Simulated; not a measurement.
# B2O6Li2La2, a composed functional: a self-consistent calculation at fixed positions

Program: an electronic-structure code (development build), plane waves with its own PAW datasets. The cell is a known structure type with other elements put in, at an estimated volume. It was generated, and needn't be a real material.

## Input

Lengths are in Å, energies in eV and positions fractional. Keys for the starting density, mixing and convergence are left out.

```yaml
crystal:
  lattice:
    - [2.038672, 4.139095, 2.694517]
    - [6.273687, 0.0, 0.0]
    - [-0.033871, 0.133113, -5.389034]
  atoms:
    - { symbol: B, position: [0.1958, 0.734, 0.9317] }
    - { symbol: B, position: [0.8042, 0.266, 0.0683] }
    - { symbol: O, position: [0.3716, 0.8183, 0.8583] }
    - { symbol: O, position: [0.6284, 0.1817, 0.1417] }
    - { symbol: O, position: [0.2702, 0.6993, 0.2222] }
    - { symbol: O, position: [0.7298, 0.3007, 0.7778] }
    - { symbol: Li, position: [0.434, 0.334, 0.367] }
    - { symbol: Li, position: [0.566, 0.666, 0.633] }
    - { symbol: La, position: [0.15638, 0.23398, 0.74216] }
    - { symbol: La, position: [0.84362, 0.76602, 0.25784] }
    - { symbol: O, position: [0.0426, 0.322, 0.287] }
    - { symbol: O, position: [0.9574, 0.678, 0.713] }
kpoints:
  mp_grid: { grid: [4, 3, 4], shift: [0.0, 0.0, 0.0] }
magnetization:
  spin_polarized: false
scf:
  occupations: { method: tetrahedron }
  lower_state_search: "off"
hamiltonian:
  pseudopotentials: { kind: paw }
  xc:
    exchange: { pbe: { weight: 1.0, kappa: 1.242, mu: 0.1034 } }
    correlation: pbe
total_charge: -1
basis:
  ecutwfc: 420
```

## Result

- Free energy: -16316.7966 eV per cell, -1359.7331 eV per atom (its zero depends on the PAW datasets)
- Valence electrons: 71
- k-points at the start of the run: 26
- Spin: not polarised

Electrons near each atom are the smooth valence density's integral over a sphere (radii in Å: B 1.15, O 0.95, Li 1.40, La 1.40). The spheres may overlap, only waves up to 11 Å⁻¹ are summed, and the values aren't ionic charges.

| Atom | Electrons |
|---|---|
| B 1 | 4.87 |
| B 2 | 4.87 |
| O 3 | 5.88 |
| O 4 | 5.88 |
| O 5 | 5.87 |
| O 6 | 5.87 |
| Li 7 | 3.64 |
| Li 8 | 3.64 |
| La 9 | 8.66 |
| La 10 | 8.66 |
| O 11 | 5.88 |
| O 12 | 5.88 |

Long-wave Fourier components of the smooth valence density, as its integral over the cell times exp(-iG·r), in electrons:

| h k l | d, Å | Re | Im |
|---|---|---|---|
| 0 1 0 | 5.654 | -5.02 | 0.00 |
| 0 0 1 | 4.589 | 5.84 | 0.00 |
| 1 0 -1 | 4.487 | -7.86 | 0.00 |
| 1 1 0 | 4.411 | 0.80 | 0.00 |
| 1 0 0 | 4.204 | 5.73 | 0.00 |
| 0 1 1 | 4.029 | 5.57 | 0.00 |
| 1 1 -1 | 4.028 | -3.39 | 0.00 |
| 0 1 -1 | 3.229 | 4.33 | 0.00 |
| 1 -1 -1 | 3.158 | -16.0 | 0.00 |
| 1 2 0 | 3.032 | -3.07 | 0.00 |
| 1 -1 0 | 2.836 | -10.2 | 0.00 |
| 0 2 0 | 2.827 | -28.8 | 0.00 |
| 1 1 1 | 2.711 | 14.3 | 0.00 |
| 1 2 -1 | 2.710 | -5.23 | 0.00 |

This state isn't known to be the ground state.
